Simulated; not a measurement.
# Ni3S2Pb2, r2SCAN: a self-consistent calculation at fixed positions

Program: an electronic-structure code (development build), plane waves with its own PAW datasets. The cell is a known structure type with other elements put in, at an estimated volume. It was generated, and needn't be a real material.

## Input

Lengths are in Å, energies in eV and positions fractional. Keys for the starting density, mixing and convergence are left out.

```yaml
crystal:
  lattice:
    - [2.708255, 4.69083, 0.0]
    - [-2.708255, 4.69083, 0.0]
    - [0.0, -3.12722, 4.592273]
  atoms:
    - { symbol: Ni, position: [0.0, 0.0, 0.5] }
    - { symbol: Ni, position: [0.5, 0.0, 0.5] }
    - { symbol: Ni, position: [0.0, 0.5, 0.5] }
    - { symbol: S, position: [0.2809, 0.2809, 0.8427] }
    - { symbol: S, position: [0.7191, 0.7191, 0.1573] }
    - { symbol: Pb, position: [0.5, 0.5, 0.5] }
    - { symbol: Pb, position: [0.0, 0.0, 0.0] }
kpoints:
  mp_grid: { grid: [4, 4, 4], shift: [0.0, 0.0, 0.0] }
magnetization:
  spin_polarized: false
scf:
  occupations: { method: fermi_dirac }
  lower_state_search: "off"
hamiltonian:
  pseudopotentials: { kind: paw }
  xc: r2scan
basis:
  ecutwfc: 500
```

## Result

- Free energy: -43191.6714 eV per cell, -6170.2388 eV per atom (its zero depends on the PAW datasets)
- Energy extrapolated to zero smearing: -43191.6153 eV per cell
- Valence electrons: 94
- k-points at the start of the run: 13
- Spin: not polarised

Electrons near each atom are the smooth valence density's integral over a sphere (radii in Å: Ni 1.38, S 1.32, Pb 1.40). The spheres may overlap, only waves up to 11 Å⁻¹ are summed, and the values aren't ionic charges.

| Atom | Electrons |
|---|---|
| Ni 1 | 18.01 |
| Ni 2 | 18.01 |
| Ni 3 | 18.01 |
| S 4 | 5.53 |
| S 5 | 5.53 |
| Pb 6 | 12.13 |
| Pb 7 | 12.03 |

Long-wave Fourier components of the smooth valence density, as its integral over the cell times exp(-iG·r), in electrons:

| h k l | d, Å | Re | Im |
|---|---|---|---|
| 0 0 1 | 4.592 | -42.9 | 0.00 |
| 0 1 0 | 4.441 | 14.1 | 0.00 |
| 1 0 0 | 4.441 | 14.1 | 0.00 |
| 1 1 -1 | 4.441 | 14.1 | 0.00 |
| 1 1 0 | 3.877 | -3.24 | 0.00 |
| 0 1 -1 | 3.877 | -3.24 | 0.00 |
| 1 0 -1 | 3.877 | -3.24 | 0.00 |
| 0 1 1 | 2.776 | 3.81 | 0.00 |
| 1 0 1 | 2.776 | 3.81 | 0.00 |
| 1 1 -2 | 2.776 | 3.81 | 0.00 |
| 1 2 -1 | 2.708 | 4.61 | 0.00 |
| 1 -1 0 | 2.708 | 4.61 | 0.00 |
| 2 1 -1 | 2.708 | 4.61 | 0.00 |
| 1 1 1 | 2.376 | 9.19 | 0.00 |

This state isn't known to be the ground state.
